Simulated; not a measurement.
# O6Ba2Mn2, r2SCAN: a self-consistent calculation at fixed positions

Program: an electronic-structure code (development build), plane waves with its own PAW datasets. The cell is a slab in vacuum. It was generated, and needn't be a real material.

## Input

Lengths are in Å, energies in eV and positions fractional. Keys for the starting density, mixing and convergence are left out.

```yaml
crystal:
  lattice:
    - [5.776818, 0.0, 0.0]
    - [-2.884687, -5.000047, 0.0]
    - [0.0, 0.0, 15.342604]
  atoms:
    - { symbol: O, position: [0.856156, 0.703713, 0.258912] }
    - { symbol: O, position: [0.679434, 0.833901, 0.123947] }
    - { symbol: O, position: [0.858714, 0.137513, 0.285319] }
    - { symbol: O, position: [0.174955, 0.315863, 0.116464] }
    - { symbol: O, position: [0.295006, 0.17197, 0.281416] }
    - { symbol: O, position: [0.160435, 0.864614, 0.112196] }
    - { symbol: Ba, position: [0.680284, 0.312386, 0.117972] }
    - { symbol: Ba, position: [0.355849, 0.683272, 0.276839] }
    - { symbol: Mn, position: [0.046027, 0.013285, 0.214216], spin: 4.5 }
    - { symbol: Mn, position: [0.01429, 0.066856, 0.038088], spin: 4.5 }
kpoints:
  mp_grid: { grid: [4, 4, 1], shift: [0.0, 0.0, 0.0] }
magnetization:
  spin_polarized: true
scf:
  occupations: { method: cold, width: 0.0161 }
hamiltonian:
  pseudopotentials: { kind: paw }
  xc: r2scan
basis:
  ecutwfc: 500
```

## Result

- Free energy: -23149.4914 eV per cell, -2314.9491 eV per atom (its zero depends on the PAW datasets)
- Energy extrapolated to zero smearing: -23149.4914 eV per cell
- Valence electrons: 86
- k-points at the start of the run: 10
- Spin: collinear
- Total spin moment of the cell: about 6.0 μB

Electrons near each atom are the smooth valence density's integral over a sphere (radii in Å: O 0.95, Ba 1.40, Mn 1.40). The spheres may overlap, only waves up to 11 Å⁻¹ are summed, and the values aren't ionic charges. The spin moments are the program's own, from other spheres that don't overlap.

| Atom | Electrons | Spin moment, μB |
|---|---|---|
| O 1 | 5.64 | -0.09 |
| O 2 | 5.52 | -0.16 |
| O 3 | 5.54 | -0.14 |
| O 4 | 5.68 | -0.04 |
| O 5 | 5.71 | 0.03 |
| O 6 | 5.56 | -0.15 |
| Ba 7 | 7.33 | 0.02 |
| Ba 8 | 7.31 | 0.01 |
| Mn 9 | 16.36 | 1.58 |
| Mn 10 | 14.66 | 3.20 |

Long-wave Fourier components of the smooth valence density, as its integral over the cell times exp(-iG·r), in electrons:

| h k l | d, Å | Re | Im |
|---|---|---|---|
| 0 0 1 | 15.343 | 33.3 | -63.4 |
| 0 0 2 | 7.671 | -22.1 | -30.1 |
| 0 0 3 | 5.114 | -1.62 | 2.99 |
| 1 0 0 | 5.004 | 26.6 | -5.14 |
| 1 -1 0 | 5.001 | 28.2 | 3.22 |
| 0 1 0 | 5.000 | 28.0 | -6.24 |
| 1 0 1 | 4.757 | 11.0 | -17.2 |
| 1 0 -1 | 4.757 | 19.1 | 15.4 |
| 1 -1 1 | 4.754 | 14.9 | -17.0 |
| 1 -1 -1 | 4.754 | 13.9 | 20.0 |
| 0 1 1 | 4.754 | 12.8 | -23.8 |
| 0 1 -1 | 4.754 | 15.8 | 12.3 |
| 1 0 2 | 4.191 | -1.27 | -8.74 |
| 1 0 -2 | 4.191 | -0.69 | 12.9 |

This state isn't known to be the ground state.
